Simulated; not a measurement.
# BaTiO3, PBE0: a self-consistent calculation at fixed positions

Program: an electronic-structure code (development build), plane waves with its own PAW datasets. The cell matches entry 9016624 of the Crystallography Open Database, at 0.972 times its volume per atom.

## Input

Lengths are in Å, energies in eV and positions fractional. Keys for the starting density, mixing and convergence are left out.

```yaml
crystal:
  lattice:
    - [3.96573256, 0.0, 0.0]
    - [0.01134991, 3.96571275, 0.0]
    - [0.01134991, 0.01132019, 3.96570284]
  atoms:
    - { symbol: Ba, position: [0.0, 0.0, 0.0], spin: 0.0 }
    - { symbol: Ti, position: [0.4893, 0.4893, 0.4893], spin: 1.0 }
    - { symbol: O, position: [0.5113, 0.5113, 0.02], spin: 0.0 }
    - { symbol: O, position: [0.02, 0.5113, 0.5113], spin: 0.0 }
    - { symbol: O, position: [0.5113, 0.02, 0.5113], spin: 0.0 }
kpoints:
  mp_grid: { grid: [3, 3, 3], shift: [0, 0, 0] }
magnetization:
  spin_polarized: true
scf:
  occupations: { method: cold, width: 0.029 }
hamiltonian:
  pseudopotentials: { kind: paw }
  xc: pbe0
basis:
  ecutwfc: 420
```

## Result

The hybrid ran on the mesh above. Its free energy and density were then corrected to a 5×5×5 mesh, by adding the change that a PBE run showed between the two meshes.

- Free energy: -10162.9724 eV per cell, -2032.5945 eV per atom (its zero depends on the PAW datasets)
- Valence electrons: 40
- k-points at the start of the run: 6
- Spin: collinear, with every site's spin moment under 0.01 μB

Electrons near each atom are the smooth valence density's integral over a sphere (radii in Å: Ba 1.40, Ti 1.40, O 0.95). The spheres may overlap, only waves up to 11 Å⁻¹ are summed, and the values aren't ionic charges.

| Atom | Electrons |
|---|---|
| Ba 1 | 7.45 |
| Ti 2 | 11.98 |
| O 3 | 5.78 |
| O 4 | 5.78 |
| O 5 | 5.78 |

Long-wave Fourier components of the smooth valence density, as its integral over the cell times exp(-iG·r), in electrons:

| h k l | d, Å | Re | Im |
|---|---|---|---|
| 0 0 1 | 3.966 | -8.48 | -0.51 |
| 0 1 0 | 3.966 | -8.48 | -0.51 |
| 1 0 0 | 3.966 | -8.48 | -0.51 |
| 0 1 1 | 2.808 | 5.45 | 2.04 |
| 1 1 0 | 2.808 | 5.45 | 2.04 |
| 1 0 1 | 2.808 | 5.45 | 2.04 |
| 0 1 -1 | 2.800 | 5.36 | 0.00 |
| 1 0 -1 | 2.800 | 5.36 | 0.00 |
| 1 -1 0 | 2.800 | 5.36 | 0.00 |
| 1 1 1 | 2.296 | 6.80 | -4.07 |
| 1 1 -1 | 2.287 | 7.00 | -1.36 |
| 1 -1 1 | 2.287 | 7.00 | -1.36 |
| 1 -1 -1 | 2.287 | 7.00 | 1.36 |
| 0 0 2 | 1.983 | 14.4 | -1.01 |

This state isn't known to be the ground state. A hybrid can settle in a wrong state on a partly filled d or f shell, so these values are doubtful.
